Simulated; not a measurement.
# Cs2PdC2, a composed functional: a self-consistent calculation at fixed positions

Program: an electronic-structure code (development build), plane waves with its own PAW datasets. The cell is disordered. It was generated, and needn't be a real material.

## Input

Lengths are in Å, energies in eV and positions fractional. Keys for the starting density, mixing and convergence are left out.

```yaml
crystal:
  lattice:
    - [5.247524, 1.196728, -1.053349]
    - [-1.122994, 5.011705, -0.310406]
    - [-0.121348, 1.076012, 5.314291]
  atoms:
    - { symbol: Cs, position: [0.119502, 0.345137, 0.68348] }
    - { symbol: Cs, position: [0.584166, 0.874577, 0.474901] }
    - { symbol: Pd, position: [0.626903, 0.47092, 0.067506] }
    - { symbol: C, position: [0.169513, 0.626664, 0.125135] }
    - { symbol: C, position: [0.579724, 0.062761, 0.947597] }
kpoints:
  mp_grid: { grid: [4, 4, 4], shift: [0.5, 0.5, 0.5] }
magnetization:
  spin_polarized: false
scf:
  occupations: { method: methfessel_paxton, width: 0.0339 }
  lower_state_search: "off"
hamiltonian:
  pseudopotentials: { kind: paw }
  xc: { exchange: r2scan, correlation: pbe }
basis:
  ecutwfc: 500
```

## Result

- Free energy: -18848.1299 eV per cell, -3769.6260 eV per atom (its zero depends on the PAW datasets)
- Energy extrapolated to zero smearing: -18848.1302 eV per cell
- Valence electrons: 44
- k-points at the start of the run: 32
- Spin: not polarised

Electrons near each atom are the smooth valence density's integral over a sphere (radii in Å: Cs 1.40, Pd 1.40, C 1.06). The spheres may overlap, only waves up to 11 Å⁻¹ are summed, and the values aren't ionic charges.

| Atom | Electrons |
|---|---|
| Cs 1 | 6.72 |
| Cs 2 | 6.73 |
| Pd 3 | 17.00 |
| C 4 | 3.06 |
| C 5 | 3.17 |

Long-wave Fourier components of the smooth valence density, as its integral over the cell times exp(-iG·r), in electrons:

| h k l | d, Å | Re | Im |
|---|---|---|---|
| 1 0 0 | 5.404 | -13.1 | 8.71 |
| 0 0 1 | 5.293 | 11.5 | -3.17 |
| 0 1 0 | 5.091 | -13.5 | -2.39 |
| 1 0 -1 | 4.151 | -13.0 | 1.63 |
| 0 1 1 | 3.965 | -8.65 | 1.56 |
| 1 1 0 | 3.781 | 1.68 | -4.95 |
| 1 -1 0 | 3.635 | 1.58 | -1.90 |
| 1 0 1 | 3.495 | -2.92 | 12.3 |
| 0 1 -1 | 3.431 | -16.1 | -8.03 |
| 1 -1 -1 | 3.355 | 9.68 | -12.5 |
| 1 1 -1 | 3.095 | 13.6 | 5.46 |
| 1 1 1 | 3.058 | 10.9 | -9.19 |
| 1 -1 1 | 2.732 | -2.42 | -12.3 |
| 2 0 0 | 2.702 | 1.18 | -18.2 |

This state isn't known to be the ground state.
